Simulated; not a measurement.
# Cu2CdSnS3Be, r2SCAN: a self-consistent calculation at fixed positions

Program: an electronic-structure code (development build), plane waves with its own PAW datasets. The cell is a crystal's, with a point defect. It was generated, and needn't be a real material.

## Input

Lengths are in Å, energies in eV and positions fractional. Keys for the starting density, mixing and convergence are left out.

```yaml
crystal:
  lattice:
    - [0.051597, 5.368788, -0.045339]
    - [5.347939, 0.051597, 0.096942]
    - [2.602994, 2.755453, -5.277752]
  atoms:
    - { symbol: Cu, position: [0.993653, 0.997856, 0.01824] }
    - { symbol: Cu, position: [0.755763, 0.252456, 0.490307] }
    - { symbol: Cd, position: [0.248821, 0.733366, 0.491615] }
    - { symbol: Sn, position: [0.490436, 0.514909, 0.005336] }
    - { symbol: S, position: [0.351465, 0.873036, 0.745058] }
    - { symbol: S, position: [0.117307, 0.111566, 0.253551] }
    - { symbol: S, position: [0.854543, 0.370314, 0.761711] }
    - { symbol: Be, position: [0.641575, 0.626155, 0.244058] }
kpoints:
  mp_grid: { grid: [4, 4, 4], shift: [0.0, 0.0, 0.0] }
magnetization:
  spin_polarized: false
scf:
  occupations: { method: tetrahedron }
  lower_state_search: "off"
hamiltonian:
  pseudopotentials: { kind: paw }
  xc: r2scan
basis:
  ecutwfc: 500
```

## Result

- Free energy: -30379.1309 eV per cell, -3797.3914 eV per atom (its zero depends on the PAW datasets)
- Valence electrons: 92
- k-points at the start of the run: 36
- Spin: not polarised

Electrons near each atom are the smooth valence density's integral over a sphere (radii in Å: Cu 1.40, Cd 1.40, Sn 1.40, S 1.32, Be 1.31). The spheres may overlap, only waves up to 11 Å⁻¹ are summed, and the values aren't ionic charges.

| Atom | Electrons |
|---|---|
| Cu 1 | 18.73 |
| Cu 2 | 18.62 |
| Cd 3 | 19.15 |
| Sn 4 | 12.61 |
| S 5 | 5.57 |
| S 6 | 5.63 |
| S 7 | 5.60 |
| Be 8 | 1.95 |

Long-wave Fourier components of the smooth valence density, as its integral over the cell times exp(-iG·r), in electrons:

| h k l | d, Å | Re | Im |
|---|---|---|---|
| 0 0 1 | 5.300 | -5.89 | -1.14 |
| 0 1 0 | 4.844 | 6.53 | -0.90 |
| 1 0 1 | 4.823 | 3.71 | -3.64 |
| 1 0 0 | 4.755 | 9.22 | -1.79 |
| 0 1 1 | 4.704 | 5.70 | -2.58 |
| 1 1 1 | 3.825 | -2.89 | -3.61 |
| 1 -1 0 | 3.750 | -8.34 | 2.67 |
| 1 1 0 | 3.122 | 52.9 | -7.83 |
| 1 -1 1 | 3.118 | 52.0 | -9.45 |
| 1 1 2 | 3.082 | 50.0 | 9.15 |
| 1 -1 -1 | 3.008 | 49.6 | 8.88 |
| 0 1 -1 | 2.998 | 9.19 | 4.87 |
| 1 0 2 | 2.975 | 4.44 | 0.41 |
| 1 0 -1 | 2.928 | 6.90 | 2.02 |

This state isn't known to be the ground state.
